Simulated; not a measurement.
# V2Os2, r2SCAN +U with spin-orbit coupling: a self-consistent calculation at fixed positions

Program: an electronic-structure code (development build), plane waves with its own PAW datasets. The cell is a known structure type with other elements put in, at an estimated volume. It was generated, and needn't be a real material.

## Input

Lengths are in Å, energies in eV and positions fractional. Keys for the starting density, mixing and convergence are left out.

```yaml
crystal:
  lattice:
    - [3.158223, 0.0, 3.158223]
    - [0.0, 3.158223, 0.0]
    - [3.158223, 0.0, -3.158223]
  atoms:
    - { symbol: V, position: [0.0, 0.5, 0.5], spin: 2, spin_axis: [0.70711, 0.0, 0.70711] }
    - { symbol: V, position: [0.5, 0.5, 0.0], spin: 2, spin_axis: [0.70711, 0.0, 0.70711] }
    - { symbol: Os, position: [0.0, 0.0, 0.0], spin: 2, spin_axis: [0.70711, 0.0, 0.70711] }
    - { symbol: Os, position: [0.5, 0.0, 0.5], spin: 2, spin_axis: [0.70711, 0.0, 0.70711] }
kpoints:
  mp_grid: { grid: [4, 6, 4], shift: [0.0, 0.5, 0.0] }
magnetization:
  noncollinear: true
  spin_orbit: true
scf:
  occupations: { method: fermi_dirac }
hamiltonian:
  pseudopotentials: { kind: paw_fr }
  xc: r2scan
  hubbard:
    projectors: all-electron-ortho-atomic
    sites: [{ species: V, l: d, u_eff: 4.76 }]
basis:
  ecutwfc: 500
```

## Result

- Free energy: -28571.4760 eV per cell, -7142.8690 eV per atom (its zero depends on the PAW datasets)
- Energy extrapolated to zero smearing: -28571.4442 eV per cell
- Valence electrons: 58
- k-points at the start of the run: 27
- Spin: spinor wavefunctions
- Total spin moment of the cell: about (1.8, 0.0, 1.8) μB

Electrons near each atom are the smooth valence density's integral over a sphere (radii in Å: V 1.40, Os 1.40). The spheres may overlap, only waves up to 11 Å⁻¹ are summed, and the values aren't ionic charges. The spin moments are the program's own, under a smooth weight round each atom that overlaps its neighbours', so an atom can show some of a neighbour's spin and they needn't add up to the total.

| Atom | Electrons | Spin moment (x, y, z), μB |
|---|---|---|
| V 1 | 12.15 | 1.38, 0.00, 1.38 |
| V 2 | 12.15 | 1.38, 0.00, 1.38 |
| Os 3 | 14.80 | -0.54, 0.00, -0.54 |
| Os 4 | 14.80 | -0.54, 0.00, -0.54 |

Eigenvalues of the Hubbard occupation matrices (spin and orbital together):

- V 1 3d: 0.09 0.09 0.12 0.13 0.14 0.15 0.15 0.88 0.89 0.89
- V 2 3d: 0.09 0.09 0.12 0.13 0.14 0.15 0.15 0.88 0.89 0.89

Long-wave Fourier components of the smooth valence density, as its integral over the cell times exp(-iG·r), in electrons:

| h k l | d, Å | Re | Im |
|---|---|---|---|
| 0 1 0 | 3.158 | 1.95 | 0.00 |
| 1 0 1 | 3.158 | 2.00 | 0.00 |
| 1 0 -1 | 3.158 | 2.00 | 0.00 |
| 0 0 2 | 2.233 | 25.1 | 0.00 |
| 1 1 1 | 2.233 | 25.1 | 0.00 |
| 1 1 -1 | 2.233 | 25.1 | 0.00 |
| 1 -1 1 | 2.233 | 25.1 | 0.00 |
| 1 -1 -1 | 2.233 | 25.1 | 0.00 |
| 2 0 0 | 2.233 | 25.1 | 0.00 |
| 0 1 2 | 1.823 | -1.88 | 0.00 |
| 0 1 -2 | 1.823 | -1.88 | 0.00 |
| 2 1 0 | 1.823 | -1.87 | 0.00 |
| 2 -1 0 | 1.823 | -1.87 | 0.00 |
| 0 2 0 | 1.579 | 13.9 | 0.00 |

This state isn't known to be the ground state.
